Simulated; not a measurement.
# Te6Pb6, r2SCAN: a self-consistent calculation at fixed positions

Program: an electronic-structure code (development build), plane waves with its own PAW datasets. The cell is a slab in vacuum. It was generated, and needn't be a real material.

## Input

Lengths are in Å, energies in eV and positions fractional. Keys for the starting density, mixing and convergence are left out.

```yaml
crystal:
  lattice:
    - [4.407708, 0.0, 0.0]
    - [2.291308, 3.759857, 0.0]
    - [0.0, 0.0, 29.993851]
  atoms:
    - { symbol: Te, position: [0.585804, 0.57382, 0.031067] }
    - { symbol: Te, position: [0.921743, 0.91957, 0.147365] }
    - { symbol: Te, position: [0.228228, 0.269831, 0.266214] }
    - { symbol: Te, position: [0.553908, 0.604201, 0.382652] }
    - { symbol: Te, position: [0.881683, 0.946328, 0.500672] }
    - { symbol: Te, position: [0.203914, 0.292468, 0.619941] }
    - { symbol: Pb, position: [0.228379, 0.260544, 0.088817] }
    - { symbol: Pb, position: [0.580038, 0.593071, 0.208594] }
    - { symbol: Pb, position: [0.912567, 0.920394, 0.323819] }
    - { symbol: Pb, position: [0.216083, 0.283285, 0.443626] }
    - { symbol: Pb, position: [0.549476, 0.605565, 0.559661] }
    - { symbol: Pb, position: [0.882026, 0.949169, 0.678866] }
kpoints:
  mp_grid: { grid: [5, 5, 1], shift: [0.0, 0.5, 0.0] }
magnetization:
  spin_polarized: false
scf:
  occupations: { method: fermi_dirac }
  lower_state_search: "off"
hamiltonian:
  pseudopotentials: { kind: paw }
  xc: r2scan
basis:
  ecutwfc: 500
```

## Result

- Free energy: -113496.5283 eV per cell, -9458.0440 eV per atom (its zero depends on the PAW datasets)
- Energy extrapolated to zero smearing: -113496.4341 eV per cell
- Valence electrons: 180
- k-points at the start of the run: 13
- Spin: not polarised

Electrons near each atom are the smooth valence density's integral over a sphere (radii in Å: Te 1.40, Pb 1.40). The spheres may overlap, only waves up to 11 Å⁻¹ are summed, and the values aren't ionic charges.

| Atom | Electrons |
|---|---|
| Te 1 | 14.04 |
| Te 2 | 14.19 |
| Te 3 | 14.23 |
| Te 4 | 14.20 |
| Te 5 | 14.22 |
| Te 6 | 14.17 |
| Pb 7 | 11.98 |
| Pb 8 | 12.00 |
| Pb 9 | 12.01 |
| Pb 10 | 12.00 |
| Pb 11 | 12.00 |
| Pb 12 | 11.91 |

Long-wave Fourier components of the smooth valence density, as its integral over the cell times exp(-iG·r), in electrons:

| h k l | d, Å | Re | Im |
|---|---|---|---|
| 0 0 1 | 29.994 | -38.5 | -51.8 |
| 0 0 2 | 14.997 | 10.8 | -37.0 |
| 0 0 3 | 9.998 | 9.65 | -3.53 |
| 0 0 4 | 7.498 | -7.48 | -6.50 |
| 0 0 5 | 5.999 | -2.53 | -17.0 |
| 0 0 6 | 4.999 | 7.56 | -4.74 |
| 0 0 7 | 4.285 | -2.81 | -0.69 |
| 1 1 0 | 3.841 | 1.25 | -0.34 |
| 1 1 1 | 3.810 | -3.90 | -9.81 |
| 1 1 -1 | 3.810 | 8.40 | -7.99 |
| 1 0 0 | 3.764 | 3.62 | 0.66 |
| 0 1 0 | 3.760 | -3.46 | -1.09 |
| 0 0 8 | 3.749 | 4.50 | -11.8 |
| 1 0 1 | 3.735 | -9.26 | 5.93 |

This state isn't known to be the ground state.
